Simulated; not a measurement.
# Rb, PBE: a self-consistent calculation at fixed positions

Program: an electronic-structure code (development build), plane waves with its own PAW datasets. The system is an isolated atom, molecule or cluster in a periodic box.

## Input

Lengths are in Å, energies in eV and positions fractional. Keys for the starting density, mixing and convergence are left out.

```yaml
crystal:
  lattice:
    - [7.03142, 0.0, 0.0]
    - [0.0, 6.711969, 0.0]
    - [0.0, 0.0, 8.128024]
  atoms:
    - { symbol: Rb, position: [0.764387, 0.766667, 0.677761] }
kpoints:
  mp_grid: { grid: [1, 1, 1], shift: [0.0, 0.0, 0.0] }
magnetization:
  spin_polarized: false
scf:
  occupations: { method: fermi_dirac }
  lower_state_search: "off"
hamiltonian:
  pseudopotentials: { kind: paw }
  xc: pbe
basis:
  ecutwfc: 420
```

## Result

- Free energy: -3267.2378 eV per cell, -3267.2378 eV per atom (its zero depends on the PAW datasets)
- Energy extrapolated to zero smearing: -3267.1685 eV per cell
- Valence electrons: 9
- k-points at the start of the run: 1
- Spin: not polarised

Electrons near each atom are the smooth valence density's integral over a sphere (radii in Å: Rb 1.40). The spheres may overlap, only waves up to 11 Å⁻¹ are summed, and the values aren't ionic charges.

| Atom | Electrons |
|---|---|
| Rb 1 | 7.41 |

Long-wave Fourier components of the smooth valence density, as its integral over the cell times exp(-iG·r), in electrons:

| h k l | d, Å | Re | Im |
|---|---|---|---|
| 0 0 1 | 8.128 | -3.36 | 6.89 |
| 1 0 0 | 7.031 | 0.66 | 7.25 |
| 0 1 0 | 6.712 | 0.75 | 7.11 |
| 1 0 1 | 5.318 | -6.14 | -2.33 |
| 1 0 -1 | 5.318 | 5.62 | -3.40 |
| 0 1 1 | 5.175 | -6.08 | -2.21 |
| 0 1 -1 | 5.175 | 5.48 | -3.43 |
| 1 1 0 | 4.855 | -6.13 | 1.21 |
| 1 -1 0 | 4.855 | 6.25 | 0.09 |
| 1 1 1 | 4.168 | 1.46 | -5.52 |
| 1 1 -1 | 4.168 | 3.45 | 4.55 |
| 1 -1 1 | 4.168 | -2.58 | 5.09 |
| 1 -1 -1 | 4.168 | -2.43 | -5.17 |
| 0 0 2 | 4.064 | -3.48 | -4.46 |

This state isn't known to be the ground state.
